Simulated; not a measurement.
# MnBr2, a composed functional: a self-consistent calculation at fixed positions

Program: an electronic-structure code (development build), plane waves with its own PAW datasets. The cell is strained, with displaced atoms. It was generated, and needn't be a real material.

## Input

Lengths are in Å, energies in eV and positions fractional. Keys for the starting density, mixing and convergence are left out.

```yaml
crystal:
  lattice:
    - [3.903783, 0.049524, -0.034769]
    - [-1.909002, 3.297619, -0.020138]
    - [-0.056341, -0.070208, 6.076246]
  atoms:
    - { symbol: Mn, position: [0.007575, 0.019331, 0.000305] }
    - { symbol: Br, position: [0.324345, 0.659073, 0.241349] }
    - { symbol: Br, position: [0.685431, 0.353, 0.7454] }
kpoints:
  mp_grid: { grid: [5, 5, 3], shift: [0.5, 0.0, 0.5] }
magnetization:
  spin_polarized: false
scf:
  occupations: { method: fermi_dirac, width: 0.0873 }
  lower_state_search: "off"
hamiltonian:
  pseudopotentials: { kind: paw }
  xc: { exchange: pbe, correlation: lda }
basis:
  ecutwfc: 420
```

## Result

- Free energy: -9571.5062 eV per cell, -3190.5021 eV per atom (its zero depends on the PAW datasets)
- Energy extrapolated to zero smearing: -9571.4102 eV per cell
- Valence electrons: 29
- k-points at the start of the run: 38
- Spin: not polarised

Electrons near each atom are the smooth valence density's integral over a sphere (radii in Å: Mn 1.40, Br 1.40). The spheres may overlap, only waves up to 11 Å⁻¹ are summed, and the values aren't ionic charges.

| Atom | Electrons |
|---|---|
| Mn 1 | 14.02 |
| Br 2 | 6.08 |
| Br 3 | 6.07 |

Long-wave Fourier components of the smooth valence density, as its integral over the cell times exp(-iG·r), in electrons:

| h k l | d, Å | Re | Im |
|---|---|---|---|
| 0 0 1 | 6.074 | 13.6 | -0.01 |
| 1 0 0 | 3.402 | 8.17 | -0.44 |
| 1 -1 0 | 3.328 | 7.56 | 0.79 |
| 0 1 0 | 3.321 | 7.02 | -1.19 |
| 0 0 2 | 3.037 | 4.66 | -0.54 |
| 1 0 -1 | 3.003 | 15.5 | -0.84 |
| 0 1 -1 | 2.942 | 5.63 | -0.87 |
| 1 0 1 | 2.935 | 5.22 | -0.57 |
| 1 -1 -1 | 2.923 | 5.44 | 0.95 |
| 1 -1 1 | 2.914 | 14.8 | 0.96 |
| 0 1 1 | 2.887 | 14.3 | -1.24 |
| 1 0 -2 | 2.297 | 9.90 | -0.52 |
| 0 1 -2 | 2.267 | 9.94 | -1.18 |
| 1 -1 -2 | 2.248 | 9.66 | 0.58 |

This state isn't known to be the ground state.
